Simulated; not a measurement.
# Cl6K2Mn, PBEsol: a self-consistent calculation at fixed positions

Program: an electronic-structure code (development build), plane waves with its own PAW datasets. The cell is strained, with displaced atoms. It was generated, and needn't be a real material.

## Input

Lengths are in Å, energies in eV and positions fractional. Keys for the starting density, mixing and convergence are left out.

```yaml
crystal:
  lattice:
    - [-0.088708, 4.699496, 4.696844]
    - [4.805161, -0.110296, 4.718431]
    - [4.765503, 4.681425, -0.070637]
  atoms:
    - { symbol: Cl, position: [0.791154, 0.243783, 0.222715] }
    - { symbol: Cl, position: [0.229107, 0.762435, 0.24976] }
    - { symbol: Cl, position: [0.22337, 0.766777, 0.760882] }
    - { symbol: Cl, position: [0.766349, 0.233715, 0.765187] }
    - { symbol: Cl, position: [0.216847, 0.214919, 0.77546] }
    - { symbol: Cl, position: [0.743246, 0.749409, 0.259286] }
    - { symbol: K, position: [0.273291, 0.219102, 0.238202] }
    - { symbol: K, position: [0.744554, 0.753135, 0.751117] }
    - { symbol: Mn, position: [0.96229, 0.010768, 0.013772] }
kpoints:
  mp_grid: { grid: [3, 3, 3], shift: [0.5, 0.5, 0.0] }
magnetization:
  spin_polarized: false
scf:
  occupations: { method: fermi_dirac }
  lower_state_search: "off"
hamiltonian:
  pseudopotentials: { kind: paw }
  xc: pbesol
basis:
  ecutwfc: 420
```

## Result

- Free energy: -13276.5643 eV per cell, -1475.1738 eV per atom (its zero depends on the PAW datasets)
- Energy extrapolated to zero smearing: -13276.3792 eV per cell
- Valence electrons: 75
- k-points at the start of the run: 14
- Spin: not polarised

Electrons near each atom are the smooth valence density's integral over a sphere (radii in Å: Cl 1.28, K 1.40, Mn 1.40). The spheres may overlap, only waves up to 11 Å⁻¹ are summed, and the values aren't ionic charges.

| Atom | Electrons |
|---|---|
| Cl 1 | 6.24 |
| Cl 2 | 6.17 |
| Cl 3 | 6.17 |
| Cl 4 | 6.26 |
| Cl 5 | 6.24 |
| Cl 6 | 6.18 |
| K 7 | 7.81 |
| K 8 | 7.80 |
| Mn 9 | 15.07 |

Long-wave Fourier components of the smooth valence density, as the integral over the cell of the density times exp(-iG·r), in electrons:

| h k l | d, Å | Re | Im |
|---|---|---|---|
| 0 1 0 | 5.576 | 17.8 | -0.50 |
| 1 0 0 | 5.541 | 16.2 | 3.02 |
| 0 0 1 | 5.516 | 16.1 | -1.13 |
| 1 1 1 | 5.407 | 14.4 | 1.20 |
| 0 1 1 | 4.828 | 9.93 | -4.14 |
| 1 0 1 | 4.744 | 9.59 | 2.79 |
| 1 1 0 | 4.742 | 9.80 | -1.30 |
| 1 -1 0 | 3.430 | 13.6 | 1.95 |
| 1 0 -1 | 3.401 | 13.9 | 1.87 |
| 0 1 -1 | 3.387 | 14.2 | -2.14 |
| 1 2 1 | 3.365 | 14.1 | 0.37 |
| 1 1 2 | 3.339 | 13.8 | 1.53 |
| 2 1 1 | 3.321 | 13.6 | 1.07 |
| 1 -1 -1 | 2.927 | 10.2 | 3.75 |

This state isn't known to be the ground state. Spin polarisation was switched off, and a magnetic state may lie much lower.
